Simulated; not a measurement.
# Yb4Ge8Ni4, PBE: a self-consistent calculation at fixed positions

Program: an electronic-structure code (development build), plane waves with its own PAW datasets. The cell is strained, with displaced atoms. It was generated, and needn't be a real material.

## Input

Lengths are in Å, energies in eV and positions fractional. Keys for the starting density, mixing and convergence are left out.

```yaml
crystal:
  lattice:
    - [-0.005495, 8.59923, -0.015704]
    - [4.169933, -0.002669, -0.000291]
    - [2.082778, 4.312955, -8.037953]
  atoms:
    - { symbol: Yb, position: [0.29876, 0.295578, 0.41588] }
    - { symbol: Yb, position: [0.704625, 0.710383, 0.587546] }
    - { symbol: Yb, position: [0.748877, 0.504254, 0.002709] }
    - { symbol: Yb, position: [0.278111, 0.54034, 0.995079] }
    - { symbol: Ge, position: [0.658431, 0.307644, 0.38898] }
    - { symbol: Ge, position: [0.955763, 0.268324, 0.391367] }
    - { symbol: Ge, position: [0.360463, 0.675619, 0.599689] }
    - { symbol: Ge, position: [0.029333, 0.683966, 0.615121] }
    - { symbol: Ge, position: [0.078313, 0.081675, 0.829229] }
    - { symbol: Ge, position: [0.932633, 0.951549, 0.156972] }
    - { symbol: Ge, position: [0.422669, 0.925841, 0.14745] }
    - { symbol: Ge, position: [0.573216, 0.08181, 0.835897] }
    - { symbol: Ni, position: [0.396363, 0.180263, 0.703216] }
    - { symbol: Ni, position: [0.892481, 0.124577, 0.706602] }
    - { symbol: Ni, position: [0.613813, 0.882934, 0.288434] }
    - { symbol: Ni, position: [0.106819, 0.866162, 0.286026] }
kpoints:
  mp_grid: { grid: [3, 5, 3], shift: [0.0, 0.0, 0.5] }
magnetization:
  spin_polarized: false
scf:
  occupations: { method: fermi_dirac }
  lower_state_search: "off"
hamiltonian:
  pseudopotentials: { kind: paw }
  xc: pbe
basis:
  ecutwfc: 420
```

## Result

- Free energy: -112907.6858 eV per cell, -7056.7304 eV per atom (its zero depends on the PAW datasets)
- Energy extrapolated to zero smearing: -112907.4026 eV per cell
- Valence electrons: 280
- k-points at the start of the run: 23
- Spin: not polarised

Electrons near each atom are the smooth valence density's integral over a sphere (radii in Å: Yb 1.40, Ge 1.40, Ni 1.38). The spheres may overlap, only waves up to 11 Å⁻¹ are summed, and the values aren't ionic charges.

| Atom | Electrons |
|---|---|
| Yb 1 | 22.14 |
| Yb 2 | 22.17 |
| Yb 3 | 21.99 |
| Yb 4 | 22.01 |
| Ge 5 | 13.17 |
| Ge 6 | 13.14 |
| Ge 7 | 13.20 |
| Ge 8 | 13.07 |
| Ge 9 | 13.01 |
| Ge 10 | 12.99 |
| Ge 11 | 13.12 |
| Ge 12 | 13.21 |
| Ni 13 | 18.01 |
| Ni 14 | 17.96 |
| Ni 15 | 17.88 |
| Ni 16 | 17.94 |

Long-wave Fourier components of the smooth valence density, as the integral over the cell of the density times exp(-iG·r), in electrons:

| h k l | d, Å | Re | Im |
|---|---|---|---|
| 0 0 1 | 8.030 | -23.9 | 1.32 |
| 1 0 1 | 7.592 | -4.50 | -2.70 |
| 1 0 0 | 7.569 | -6.84 | 2.39 |
| 1 0 2 | 4.552 | -0.87 | -1.70 |
| 1 0 -1 | 4.537 | 3.01 | -0.48 |
| 2 0 1 | 4.300 | -32.8 | 6.52 |
| 0 1 1 | 4.036 | 10.3 | 0.66 |
| 0 1 0 | 4.036 | 16.9 | -1.44 |
| 0 0 2 | 4.015 | -7.08 | -4.05 |
| 2 0 2 | 3.796 | -18.4 | 7.88 |
| 2 0 0 | 3.785 | -14.9 | 8.45 |
| 1 -1 0 | 3.754 | 18.9 | 3.40 |
| 1 1 1 | 3.750 | 13.1 | -8.90 |
| 1 -1 1 | 3.403 | -17.4 | 3.53 |

This state isn't known to be the ground state. Spin polarisation was switched off, and a magnetic state may lie much lower.
